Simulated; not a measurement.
# In2Ca4C2, a composed functional: a self-consistent calculation at fixed positions

Program: an electronic-structure code (development build), plane waves with its own PAW datasets. The cell is a known structure type with other elements put in, at an estimated volume. It was generated, and needn't be a real material.

## Input

Lengths are in Å, energies in eV and positions fractional. Keys for the starting density, mixing and convergence are left out.

```yaml
crystal:
  lattice:
    - [3.519602, 0.0, 0.0]
    - [1.759801, -10.06654, 0.0]
    - [0.0, 0.0, -4.951558]
  atoms:
    - { symbol: In, position: [0.03863, 0.92274, 0.75] }
    - { symbol: In, position: [0.96137, 0.07726, 0.25] }
    - { symbol: Ca, position: [0.21876, 0.56248, 0.75] }
    - { symbol: Ca, position: [0.78124, 0.43752, 0.25] }
    - { symbol: C, position: [0.80094, 0.39812, 0.75] }
    - { symbol: C, position: [0.19906, 0.60188, 0.25] }
    - { symbol: Ca, position: [0.37994, 0.24012, 0.75] }
    - { symbol: Ca, position: [0.62006, 0.75988, 0.25] }
kpoints:
  mp_grid: { grid: [5, 2, 4], shift: [0.5, 0.0, 0.5] }
magnetization:
  spin_polarized: false
scf:
  occupations: { method: fermi_dirac }
  lower_state_search: "off"
hamiltonian:
  pseudopotentials: { kind: paw }
  xc: { exchange: r2scan, correlation: pbe }
basis:
  ecutwfc: 500
```

## Result

- Free energy: -19011.7560 eV per cell, -2376.4695 eV per atom (its zero depends on the PAW datasets)
- Energy extrapolated to zero smearing: -19011.6040 eV per cell
- Valence electrons: 74
- k-points at the start of the run: 12
- Spin: not polarised

Electrons near each atom are the smooth valence density's integral over a sphere (radii in Å: In 1.40, Ca 1.40, C 1.06). The spheres may overlap, only waves up to 11 Å⁻¹ are summed, and the values aren't ionic charges.

| Atom | Electrons |
|---|---|
| In 1 | 11.42 |
| In 2 | 11.42 |
| Ca 3 | 8.70 |
| Ca 4 | 8.70 |
| C 5 | 3.63 |
| C 6 | 3.63 |
| Ca 7 | 8.59 |
| Ca 8 | 8.59 |

Long-wave Fourier components of the smooth valence density, as its integral over the cell times exp(-iG·r), in electrons:

| h k l | d, Å | Re | Im |
|---|---|---|---|
| 0 1 0 | 10.066 | -0.70 | 0.00 |
| 0 2 0 | 5.033 | 9.49 | 0.00 |
| 0 1 1 | 4.443 | 3.91 | 0.00 |
| 0 1 -1 | 4.443 | -3.91 | 0.00 |
| 0 2 1 | 3.530 | -9.40 | 0.00 |
| 0 2 -1 | 3.530 | 9.40 | 0.00 |
| 1 0 0 | 3.467 | 11.8 | 0.00 |
| 1 1 0 | 3.467 | 11.8 | 0.00 |
| 0 3 0 | 3.356 | -3.29 | 0.00 |
| 1 2 0 | 3.117 | 8.13 | 0.00 |
| 1 -1 0 | 3.117 | 8.13 | 0.00 |
| 1 0 1 | 2.840 | 17.1 | 0.00 |
| 1 0 -1 | 2.840 | -17.1 | 0.00 |
| 1 1 1 | 2.840 | -17.1 | 0.00 |

This state isn't known to be the ground state.
